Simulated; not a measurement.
# Te4K4Na4, PBE: a self-consistent calculation at fixed positions

Program: an electronic-structure code (development build), plane waves with its own PAW datasets. The cell is a slab in vacuum. It was generated, and needn't be a real material.

## Input

Lengths are in Å, energies in eV and positions fractional. Keys for the starting density, mixing and convergence are left out.

```yaml
crystal:
  lattice:
    - [8.432951, 0.0, 0.0]
    - [-0.039663, -19.020163, 0.0]
    - [0.0, 0.0, 19.19448719]
  atoms:
    - { symbol: Te, position: [0.296652, 0.983736, 0.50350501] }
    - { symbol: Te, position: [0.201426, 0.706369, 0.44283548] }
    - { symbol: Te, position: [0.773593, 0.813529, 0.54440477] }
    - { symbol: Te, position: [0.70937, 0.556163, 0.46843432] }
    - { symbol: K, position: [0.03445, 0.109122, 0.48412102] }
    - { symbol: K, position: [0.44844, 0.366129, 0.53065423] }
    - { symbol: K, position: [0.552023, 0.170513, 0.45819091] }
    - { symbol: K, position: [0.968639, 0.431088, 0.50648586] }
    - { symbol: Na, position: [0.136093, 0.818801, 0.55153833] }
    - { symbol: Na, position: [0.377172, 0.543277, 0.49359832] }
    - { symbol: Na, position: [0.689348, 0.976745, 0.50480224] }
    - { symbol: Na, position: [0.871067, 0.248536, 0.55716452] }
kpoints:
  mp_grid: { grid: [2, 1, 1], shift: [0.0, 0.5, 0.0] }
magnetization:
  spin_polarized: false
scf:
  occupations: { method: fermi_dirac, width: 0.015 }
  lower_state_search: "off"
hamiltonian:
  pseudopotentials: { kind: paw }
  xc: pbe
efield:
  axis: 3
  dipole_correction: true
basis:
  ecutwfc: 420
```

## Result

- Free energy: -40014.3739 eV per cell, -3334.5312 eV per atom (its zero depends on the PAW datasets)
- Energy extrapolated to zero smearing: -40014.3557 eV per cell
- Valence electrons: 136
- k-points at the start of the run: 2
- Spin: not polarised

Electrons near each atom are the smooth valence density's integral over a sphere (radii in Å: Te 1.40, K 1.40, Na 1.40). The spheres may overlap, only waves up to 11 Å⁻¹ are summed, and the values aren't ionic charges.

| Atom | Electrons |
|---|---|
| Te 1 | 14.01 |
| Te 2 | 13.91 |
| Te 3 | 13.94 |
| Te 4 | 14.00 |
| K 5 | 7.82 |
| K 6 | 7.79 |
| K 7 | 7.79 |
| K 8 | 7.81 |
| Na 9 | 8.19 |
| Na 10 | 8.22 |
| Na 11 | 8.15 |
| Na 12 | 8.25 |

Long-wave Fourier components of the smooth valence density, as its integral over the cell times exp(-iG·r), in electrons:

| h k l | d, Å | Re | Im |
|---|---|---|---|
| 0 0 1 | 19.195 | -130 | 0.69 |
| 0 1 0 | 19.020 | 3.99 | 16.8 |
| 0 1 1 | 13.511 | -2.05 | -10.2 |
| 0 1 -1 | 13.511 | -6.03 | -20.7 |
| 0 0 2 | 9.597 | 115 | -1.47 |
| 0 2 0 | 9.510 | 5.95 | -0.02 |
| 0 1 2 | 8.568 | 0.85 | 2.23 |
| 0 1 -2 | 8.568 | 7.44 | 21.3 |
| 0 2 1 | 8.521 | -21.8 | -4.18 |
| 0 2 -1 | 8.521 | 6.25 | 4.01 |
| 1 0 0 | 8.433 | 1.15 | 2.40 |
| 1 0 1 | 7.721 | -6.16 | 1.29 |
| 1 0 -1 | 7.721 | 5.04 | -5.92 |
| 1 -1 0 | 7.715 | -4.39 | -13.4 |

This state isn't known to be the ground state.
